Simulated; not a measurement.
# Ru4B4, a composed functional: a self-consistent calculation at fixed positions

Program: an electronic-structure code (development build), plane waves with its own PAW datasets. The cell is a slab in vacuum. It was generated, and needn't be a real material.

## Input

Lengths are in Å, energies in eV and positions fractional. Keys for the starting density, mixing and convergence are left out.

```yaml
crystal:
  lattice:
    - [4.124237, 0.0, 0.0]
    - [-0.083628, -3.979878, 0.0]
    - [0.0, 0.0, 17.004664]
  atoms:
    - { symbol: Ru, position: [0.867343, 0.267029, 0.022914] }
    - { symbol: Ru, position: [0.372062, 0.498953, 0.10195] }
    - { symbol: Ru, position: [0.184581, 0.241212, 0.224175] }
    - { symbol: Ru, position: [0.677392, 0.984718, 0.149837] }
    - { symbol: B, position: [0.88993, 0.493003, 0.145864] }
    - { symbol: B, position: [0.379907, 0.740486, 0.221781] }
    - { symbol: B, position: [0.146633, 0.984843, 0.096683] }
    - { symbol: B, position: [0.635307, 0.744043, 0.023669] }
kpoints:
  mp_grid: { grid: [5, 5, 1], shift: [0.5, 0.5, 0.0] }
magnetization:
  spin_polarized: false
scf:
  occupations: { method: cold, width: 0.0202 }
  lower_state_search: "off"
hamiltonian:
  pseudopotentials: { kind: paw }
  xc: { exchange: r2scan, correlation: pbesol }
basis:
  ecutwfc: 500
```

## Result

- Free energy: -24213.5684 eV per cell, -3026.6961 eV per atom (its zero depends on the PAW datasets)
- Energy extrapolated to zero smearing: -24213.5685 eV per cell
- Valence electrons: 76
- k-points at the start of the run: 13
- Spin: not polarised

Electrons near each atom are the smooth valence density's integral over a sphere (radii in Å: Ru 1.40, B 1.15). The spheres may overlap, only waves up to 11 Å⁻¹ are summed, and the values aren't ionic charges.

| Atom | Electrons |
|---|---|
| Ru 1 | 15.44 |
| Ru 2 | 16.17 |
| Ru 3 | 15.50 |
| Ru 4 | 16.06 |
| B 5 | 3.23 |
| B 6 | 3.01 |
| B 7 | 3.13 |
| B 8 | 2.90 |

Long-wave Fourier components of the smooth valence density, as its integral over the cell times exp(-iG·r), in electrons:

| h k l | d, Å | Re | Im |
|---|---|---|---|
| 0 0 1 | 17.005 | 47.5 | -47.2 |
| 0 0 2 | 8.502 | 0.13 | -44.4 |
| 0 0 3 | 5.668 | -13.6 | -13.0 |
| 0 0 4 | 4.251 | -0.27 | 1.05 |
| 1 0 0 | 4.123 | -0.92 | -0.12 |
| 1 0 1 | 4.007 | -7.60 | 10.1 |
| 1 0 -1 | 4.007 | 6.16 | 3.93 |
| 0 1 0 | 3.980 | -0.88 | -18.4 |
| 0 1 1 | 3.875 | -13.4 | -12.7 |
| 0 1 -1 | 3.875 | 6.75 | -8.14 |
| 1 0 2 | 3.710 | 3.07 | 21.1 |
| 1 0 -2 | 3.710 | 1.74 | 6.97 |
| 0 1 2 | 3.604 | -11.9 | 0.05 |
| 0 1 -2 | 3.604 | -2.43 | -0.72 |

This state isn't known to be the ground state.
